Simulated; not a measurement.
# Nb4Hf6Ga6, a composed functional: a self-consistent calculation at fixed positions

Program: an electronic-structure code (development build), plane waves with its own PAW datasets. The cell matches entry 1523236 of the Crystallography Open Database, at 0.981 times its volume per atom.

## Input

Lengths are in Å, energies in eV and positions fractional. Keys for the starting density, mixing and convergence are left out.

```yaml
crystal:
  lattice:
    - [7.82770542, 0.0, 0.0]
    - [-3.91385271, 6.77898762, 0.0]
    - [0.0, 0.0, 5.41153845]
  atoms:
    - { symbol: Nb, position: [0.3333, 0.6667, 0.0] }
    - { symbol: Nb, position: [0.6666, 0.3333, 0.5] }
    - { symbol: Nb, position: [0.6667, 0.3333, 0.0] }
    - { symbol: Nb, position: [0.3334, 0.6667, 0.5] }
    - { symbol: Hf, position: [0.244, 0.0, 0.25] }
    - { symbol: Hf, position: [0.244, 0.244, 0.75] }
    - { symbol: Hf, position: [0.0, 0.244, 0.25] }
    - { symbol: Hf, position: [0.756, 0.0, 0.75] }
    - { symbol: Hf, position: [0.756, 0.756, 0.25] }
    - { symbol: Hf, position: [0.0, 0.756, 0.75] }
    - { symbol: Ga, position: [0.61, 0.0, 0.25] }
    - { symbol: Ga, position: [0.61, 0.61, 0.75] }
    - { symbol: Ga, position: [0.0, 0.61, 0.25] }
    - { symbol: Ga, position: [0.39, 0.0, 0.75] }
    - { symbol: Ga, position: [0.39, 0.39, 0.25] }
    - { symbol: Ga, position: [0.0, 0.39, 0.75] }
kpoints:
  mp_grid: { grid: [3, 3, 4], shift: [0.0, 0.0, 0.5] }
magnetization:
  spin_polarized: false
scf:
  occupations: { method: fermi_dirac }
  lower_state_search: "off"
hamiltonian:
  pseudopotentials: { kind: paw }
  xc: { exchange: slater, correlation: pbe }
basis:
  ecutwfc: 420
```

## Result

- Free energy: -131992.7935 eV per cell, -8249.5496 eV per atom (its zero depends on the PAW datasets)
- Energy extrapolated to zero smearing: -131992.6595 eV per cell
- Valence electrons: 286
- k-points at the start of the run: 12
- Spin: not polarised

Electrons near each atom are the smooth valence density's integral over a sphere (radii in Å: Nb 1.40, Hf 1.40, Ga 1.40). The spheres may overlap, only waves up to 11 Å⁻¹ are summed, and the values aren't ionic charges.

| Atom | Electrons |
|---|---|
| Nb 1 | 11.40 |
| Nb 2 | 11.40 |
| Nb 3 | 11.40 |
| Nb 4 | 11.40 |
| Hf 5 | 23.97 |
| Hf 6 | 23.97 |
| Hf 7 | 23.97 |
| Hf 8 | 23.97 |
| Hf 9 | 23.97 |
| Hf 10 | 23.97 |
| Ga 11 | 12.54 |
| Ga 12 | 12.54 |
| Ga 13 | 12.54 |
| Ga 14 | 12.54 |
| Ga 15 | 12.54 |
| Ga 16 | 12.54 |

Long-wave Fourier components of the smooth valence density, as its integral over the cell times exp(-iG·r), in electrons:

| h k l | d, Å | Re | Im |
|---|---|---|---|
| 1 0 0 | 6.779 | 15.4 | 0.00 |
| 1 -1 0 | 6.779 | 15.4 | 0.00 |
| 0 1 0 | 6.779 | 15.5 | 0.00 |
| 2 -1 0 | 3.914 | -30.4 | 0.00 |
| 1 1 0 | 3.914 | -30.4 | 0.00 |
| 1 -2 0 | 3.914 | -30.4 | 0.00 |
| 2 0 0 | 3.389 | -26.1 | 0.00 |
| 2 -2 0 | 3.389 | -26.1 | 0.00 |
| 0 2 0 | 3.389 | -26.1 | 0.00 |
| 2 -1 1 | 3.171 | 26.7 | 0.00 |
| 2 -1 -1 | 3.171 | -26.7 | 0.00 |
| 1 1 1 | 3.171 | -26.7 | 0.00 |
| 1 1 -1 | 3.171 | 26.7 | 0.00 |
| 1 -2 1 | 3.171 | -26.7 | 0.00 |

This state isn't known to be the ground state.
